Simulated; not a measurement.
# CuGe7O16, PBE: a self-consistent calculation at fixed positions

Program: an electronic-structure code (development build), plane waves with its own PAW datasets. The cell is a crystal's, with a point defect. It was generated, and needn't be a real material.

## Input

Lengths are in Å, energies in eV and positions fractional. Keys for the starting density, mixing and convergence are left out.

```yaml
crystal:
  lattice:
    - [4.44404616, 4.44404616, 0.0]
    - [-4.44404616, 4.44404616, 0.0]
    - [0.0, 0.0, 5.86614093]
  atoms:
    - { symbol: Cu, position: [0.0, 0.0, 0.0], spin: 2.0 }
    - { symbol: Ge, position: [0.0, 0.0, 0.5] }
    - { symbol: Ge, position: [0.5, 0.5, 0.0] }
    - { symbol: Ge, position: [0.5, 0.5, 0.5] }
    - { symbol: Ge, position: [0.5, 0.0, 0.25] }
    - { symbol: Ge, position: [0.5, 0.0, 0.75] }
    - { symbol: Ge, position: [0.0, 0.5, 0.25] }
    - { symbol: Ge, position: [0.0, 0.5, 0.75] }
    - { symbol: O, position: [0.303630515, 0.0, 0.0] }
    - { symbol: O, position: [0.304, 0.0, 0.5] }
    - { symbol: O, position: [0.804, 0.5, 0.0] }
    - { symbol: O, position: [0.804, 0.5, 0.5] }
    - { symbol: O, position: [0.696369485, 0.0, 0.0] }
    - { symbol: O, position: [0.696, 0.0, 0.5] }
    - { symbol: O, position: [0.196, 0.5, 0.0] }
    - { symbol: O, position: [0.196, 0.5, 0.5] }
    - { symbol: O, position: [0.5, 0.696, 0.25] }
    - { symbol: O, position: [0.5, 0.696, 0.75] }
    - { symbol: O, position: [0.0, 0.195762357, 0.249696885] }
    - { symbol: O, position: [0.0, 0.195762357, 0.750303115] }
    - { symbol: O, position: [0.5, 0.304, 0.25] }
    - { symbol: O, position: [0.5, 0.304, 0.75] }
    - { symbol: O, position: [0.0, 0.804237643, 0.249696885] }
    - { symbol: O, position: [0.0, 0.804237643, 0.750303115] }
kpoints:
  mp_grid: { grid: [3, 3, 3], shift: [0.0, 0.0, 0.5] }
magnetization:
  spin_polarized: true
scf:
  occupations: { method: gaussian, width: 0.0191 }
hamiltonian:
  pseudopotentials: { kind: paw }
  xc: pbe
basis:
  ecutwfc: 420
total_charge: -1
```

## Result

- Free energy: -45752.4518 eV per cell, -1906.3522 eV per atom (its zero depends on the PAW datasets)
- Energy extrapolated to zero smearing: -45752.4511 eV per cell
- Valence electrons: 214
- k-points at the start of the run: 8
- Spin: collinear

Electrons near each atom are the smooth valence density's integral over a sphere (radii in Å: Cu 1.40, Ge 1.40, O 0.95). The spheres may overlap, only waves up to 11 Å⁻¹ are summed, and the values aren't ionic charges. The spin moments are the program's own, from other spheres that don't overlap.

| Atom | Electrons | Spin moment, μB |
|---|---|---|
| Cu 1 | 19.80 | 0.69 |
| Ge 2 | 14.21 | 0.00 |
| Ge 3 | 14.21 | 0.00 |
| Ge 4 | 14.23 | 0.00 |
| Ge 5 | 14.22 | 0.00 |
| Ge 6 | 14.22 | 0.00 |
| Ge 7 | 14.22 | 0.00 |
| Ge 8 | 14.22 | 0.00 |
| O 9 | 5.75 | 0.05 |
| O 10 | 5.81 | 0.00 |
| O 11 | 5.81 | 0.00 |
| O 12 | 5.81 | 0.02 |
| O 13 | 5.75 | 0.05 |
| O 14 | 5.81 | 0.00 |
| O 15 | 5.81 | 0.00 |
| O 16 | 5.81 | 0.02 |
| O 17 | 5.81 | 0.00 |
| O 18 | 5.81 | 0.00 |
| O 19 | 5.77 | 0.11 |
| O 20 | 5.77 | 0.11 |
| O 21 | 5.81 | 0.00 |
| O 22 | 5.81 | 0.00 |
| O 23 | 5.77 | 0.11 |
| O 24 | 5.77 | 0.11 |

Long-wave Fourier components of the smooth valence density, as its integral over the cell times exp(-iG·r), in electrons:

| h k l | d, Å | Re | Im |
|---|---|---|---|
| 0 1 0 | 6.285 | 5.27 | 0.00 |
| 1 0 0 | 6.285 | 5.28 | 0.00 |
| 0 0 1 | 5.866 | 5.24 | 0.00 |
| 1 1 0 | 4.444 | 5.19 | 0.00 |
| 1 -1 0 | 4.444 | 5.19 | 0.00 |
| 0 1 1 | 4.288 | 5.18 | 0.00 |
| 0 1 -1 | 4.288 | 5.18 | 0.00 |
| 1 0 1 | 4.288 | 5.17 | 0.00 |
| 1 0 -1 | 4.288 | 5.17 | 0.00 |
| 1 1 1 | 3.542 | 5.05 | 0.00 |
| 1 1 -1 | 3.542 | 5.05 | 0.00 |
| 1 -1 1 | 3.542 | 5.05 | 0.00 |
| 1 -1 -1 | 3.542 | 5.05 | 0.00 |
| 0 2 0 | 3.142 | 90.2 | 0.00 |

This state isn't known to be the ground state.
